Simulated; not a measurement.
# H4Sr2, a composed functional: a self-consistent calculation at fixed positions

Program: an electronic-structure code (development build), plane waves with its own PAW datasets. The cell is a known structure type with other elements put in, at an estimated volume. It was generated, and needn't be a real material.

## Input

Lengths are in Å, energies in eV and positions fractional. Keys for the starting density, mixing and convergence are left out.

```yaml
crystal:
  lattice:
    - [0.0, 3.455214, 3.455214]
    - [3.455214, 0.0, 3.455214]
    - [3.455214, 3.455214, 0.0]
  atoms:
    - { symbol: H, position: [0.625, 0.625, 0.625] }
    - { symbol: H, position: [0.125, 0.625, 0.625] }
    - { symbol: H, position: [0.625, 0.625, 0.125] }
    - { symbol: H, position: [0.625, 0.125, 0.625] }
    - { symbol: Sr, position: [0.0, 0.0, 0.0] }
    - { symbol: Sr, position: [0.25, 0.25, 0.25] }
kpoints:
  mp_grid: { grid: [5, 5, 5], shift: [0.0, 0.0, 0.0] }
magnetization:
  spin_polarized: false
scf:
  occupations: { method: cold, width: 0.0721 }
  lower_state_search: "off"
hamiltonian:
  pseudopotentials: { kind: paw }
  xc: { exchange: { pbe: 0.51, slater: 0.49 }, correlation: pbe }
basis:
  ecutwfc: 420
```

## Result

- Free energy: -7008.5588 eV per cell, -1168.0931 eV per atom (its zero depends on the PAW datasets)
- Energy extrapolated to zero smearing: -7008.5588 eV per cell
- Valence electrons: 24
- k-points at the start of the run: 10
- Spin: not polarised

Electrons near each atom are the smooth valence density's integral over a sphere (radii in Å: H 0.66, Sr 1.40). The spheres may overlap, only waves up to 11 Å⁻¹ are summed, and the values aren't ionic charges.

| Atom | Electrons |
|---|---|
| H 1 | 0.53 |
| H 2 | 0.53 |
| H 3 | 0.53 |
| H 4 | 0.53 |
| Sr 5 | 8.11 |
| Sr 6 | 8.11 |

Long-wave Fourier components of the smooth valence density, as the integral over the cell of the density times exp(-iG·r), in electrons:

| h k l | d, Å | Re | Im |
|---|---|---|---|
| 0 1 0 | 3.990 | 4.78 | -4.78 |
| 1 0 0 | 3.990 | 4.78 | -4.78 |
| 0 0 1 | 3.990 | 4.78 | -4.78 |
| 1 1 1 | 3.990 | 4.78 | 4.78 |
| 1 -1 0 | 2.443 | 6.87 | 0.00 |
| 1 2 1 | 2.443 | 6.87 | 0.00 |
| 2 1 1 | 2.443 | 6.87 | 0.00 |
| 0 1 -1 | 2.443 | 6.87 | 0.00 |
| 1 0 -1 | 2.443 | 6.87 | 0.00 |
| 1 1 2 | 2.443 | 6.87 | 0.00 |
| 1 2 0 | 2.084 | 3.16 | 3.16 |
| 1 -1 1 | 2.084 | 3.16 | -3.16 |
| 1 -1 -1 | 2.084 | 3.16 | 3.16 |
| 2 1 0 | 2.084 | 3.16 | 3.16 |

This state isn't known to be the ground state.
